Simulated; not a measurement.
# Ag2Sn2Dy2, r2SCAN +U: a self-consistent calculation at fixed positions

Program: an electronic-structure code (development build), plane waves with its own PAW datasets. The cell is strained, with displaced atoms. It was generated, and needn't be a real material.

## Input

Lengths are in Å, energies in eV and positions fractional. Keys for the starting density, mixing and convergence are left out.

```yaml
crystal:
  lattice:
    - [4.697982, 0.044092, 0.029512]
    - [-2.310806, 4.036562, 0.002841]
    - [0.046281, 0.031864, 7.349434]
  atoms:
    - { symbol: Ag, position: [0.691111, 0.344619, 0.291285] }
    - { symbol: Ag, position: [0.32066, 0.701698, 0.806924] }
    - { symbol: Sn, position: [0.687757, 0.351908, 0.700726] }
    - { symbol: Sn, position: [0.319364, 0.626072, 0.231327] }
    - { symbol: Dy, position: [0.029301, 0.011776, 0.998501], spin: 5.0 }
    - { symbol: Dy, position: [0.991231, 0.009913, 0.498403], spin: 5.0 }
kpoints:
  mp_grid: { grid: [5, 5, 3], shift: [0.5, 0.0, 0.5] }
magnetization:
  spin_polarized: true
scf:
  occupations: { method: fermi_dirac, width: 0.1123 }
hamiltonian:
  pseudopotentials: { kind: paw }
  xc: r2scan
  hubbard:
    projectors: all-electron-ortho-atomic
    sites: [{ species: Dy, l: f, u_eff: 3.2 }]
basis:
  ecutwfc: 500
```

## Result

- Free energy: -48524.3291 eV per cell, -8087.3882 eV per atom (its zero depends on the PAW datasets)
- Energy extrapolated to zero smearing: -48524.2881 eV per cell
- Valence electrons: 106
- k-points at the start of the run: 38
- Spin: collinear
- Total spin moment of the cell: about 10.0 μB

Electrons near each atom are the smooth valence density's integral over a sphere (radii in Å: Ag 1.40, Sn 1.40, Dy 1.40). The spheres may overlap, only waves up to 11 Å⁻¹ are summed, and the values aren't ionic charges. The spin moments are the program's own, from other spheres that don't overlap.

| Atom | Electrons | Spin moment, μB |
|---|---|---|
| Ag 1 | 18.26 | -0.01 |
| Ag 2 | 18.22 | -0.01 |
| Sn 3 | 12.44 | -0.04 |
| Sn 4 | 12.47 | -0.03 |
| Dy 5 | 17.68 | 4.98 |
| Dy 6 | 17.71 | 5.04 |

Long-wave Fourier components of the smooth valence density, as the integral over the cell of the density times exp(-iG·r), in electrons:

| h k l | d, Å | Re | Im |
|---|---|---|---|
| 0 0 1 | 7.349 | -0.72 | -1.04 |
| 1 0 0 | 4.099 | 9.55 | -1.30 |
| 0 1 0 | 4.058 | 3.62 | -1.06 |
| 1 -1 0 | 4.033 | 1.24 | -1.21 |
| 0 0 2 | 3.674 | -12.0 | 9.27 |
| 1 0 1 | 3.603 | 7.57 | -15.2 |
| 0 1 1 | 3.565 | -8.67 | 15.5 |
| 1 0 -1 | 3.557 | -8.37 | -14.6 |
| 1 -1 1 | 3.545 | -4.21 | 3.40 |
| 0 1 -1 | 3.540 | 11.6 | 5.75 |
| 1 -1 -1 | 3.526 | 3.27 | 9.88 |
| 1 0 2 | 2.757 | 40.2 | -4.61 |
| 0 1 2 | 2.735 | 35.5 | -3.13 |
| 1 -1 2 | 2.725 | 38.4 | -4.79 |

This state isn't known to be the ground state. An open f shell has many self-consistent states, and a run often ends in a higher one.
